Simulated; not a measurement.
# Mg2Se6P2Al3Y3Ge2Ni, r2SCAN: a self-consistent calculation at fixed positions

Program: an electronic-structure code (development build), plane waves with its own PAW datasets. The cell is a stack of two films. It was generated, and needn't be a real material.

## Input

Lengths are in Å, energies in eV and positions fractional. Keys for the starting density, mixing and convergence are left out.

```yaml
crystal:
  lattice:
    - [7.804834, 0.028018, -0.023142]
    - [-2.817294, -5.999826, -0.103305]
    - [-0.028423, 0.17875, 9.563306]
  atoms:
    - { symbol: Mg, position: [0.245931, 0.041571, 0.335687] }
    - { symbol: Mg, position: [0.306358, 0.586991, 0.175173] }
    - { symbol: Se, position: [0.931448, 0.72386, 0.474778] }
    - { symbol: Se, position: [0.007102, 0.268084, 0.307457] }
    - { symbol: Se, position: [0.085087, 0.801603, 0.12587] }
    - { symbol: Se, position: [0.606417, 0.891863, 0.040229] }
    - { symbol: Se, position: [0.551893, 0.358521, 0.219729] }
    - { symbol: Se, position: [0.489126, 0.821815, 0.385701] }
    - { symbol: P, position: [0.024564, 0.433161, 0.492648] }
    - { symbol: P, position: [0.528355, 0.177785, 0.030672] }
    - { symbol: Al, position: [0.598192, 0.164614, 0.795692] }
    - { symbol: Al, position: [0.450299, 0.442724, 0.714383] }
    - { symbol: Al, position: [0.743391, 0.577567, 0.88114] }
    - { symbol: "Y", position: [0.756608, 0.880367, 0.603347] }
    - { symbol: "Y", position: [0.041888, 0.413805, 0.761699] }
    - { symbol: "Y", position: [0.166966, 0.972539, 0.841776] }
    - { symbol: Ge, position: [0.379713, 0.794139, 0.669338] }
    - { symbol: Ge, position: [0.817399, 0.00303, 0.922307] }
    - { symbol: Ni, position: [0.757206, 0.471012, 0.599618] }
kpoints:
  mp_grid: { grid: [3, 3, 2], shift: [0.5, 0.5, 0.5] }
magnetization:
  spin_polarized: false
scf:
  occupations: { method: fermi_dirac }
  lower_state_search: "off"
hamiltonian:
  pseudopotentials: { kind: paw }
  xc: r2scan
basis:
  ecutwfc: 500
```

## Result

- Free energy: -65893.7632 eV per cell, -3468.0928 eV per atom (its zero depends on the PAW datasets)
- Energy extrapolated to zero smearing: -65893.6298 eV per cell
- Valence electrons: 214
- k-points at the start of the run: 9
- Spin: not polarised

Electrons near each atom are the smooth valence density's integral over a sphere (radii in Å: Mg 1.40, Se 1.40, P 1.39, Al 1.40, Y 1.40, Ge 1.40, Ni 1.38). The spheres may overlap, only waves up to 11 Å⁻¹ are summed, and the values aren't ionic charges.

| Atom | Electrons |
|---|---|
| Mg 1 | 8.82 |
| Mg 2 | 8.84 |
| Se 3 | 15.60 |
| Se 4 | 15.30 |
| Se 5 | 15.05 |
| Se 6 | 15.81 |
| Se 7 | 15.20 |
| Se 8 | 15.04 |
| P 9 | 4.98 |
| P 10 | 4.96 |
| Al 11 | 2.36 |
| Al 12 | 2.08 |
| Al 13 | 2.04 |
| Y 14 | 9.10 |
| Y 15 | 8.95 |
| Y 16 | 8.83 |
| Ge 17 | 12.98 |
| Ge 18 | 13.87 |
| Ni 19 | 18.02 |

Long-wave Fourier components of the smooth valence density, as its integral over the cell times exp(-iG·r), in electrons:

| h k l | d, Å | Re | Im |
|---|---|---|---|
| 0 0 1 | 9.558 | -12.8 | -14.9 |
| 1 0 0 | 7.052 | 4.29 | 14.9 |
| 1 -1 0 | 6.008 | -15.5 | 1.85 |
| 0 1 0 | 5.987 | 12.6 | 31.9 |
| 1 0 -1 | 5.733 | 9.98 | -15.1 |
| 1 0 1 | 5.618 | -28.9 | 0.78 |
| 0 1 -1 | 5.161 | 35.3 | -8.69 |
| 1 -1 1 | 5.131 | 2.45 | 8.34 |
| 1 -1 -1 | 5.043 | 8.16 | 18.6 |
| 0 1 1 | 4.990 | 20.7 | -7.48 |
| 0 0 2 | 4.779 | -5.42 | -12.0 |
| 1 0 -2 | 3.996 | -4.89 | 22.0 |
| 1 0 2 | 3.918 | 14.4 | 51.2 |
| 2 -1 0 | 3.842 | 7.26 | -3.39 |

This state isn't known to be the ground state.
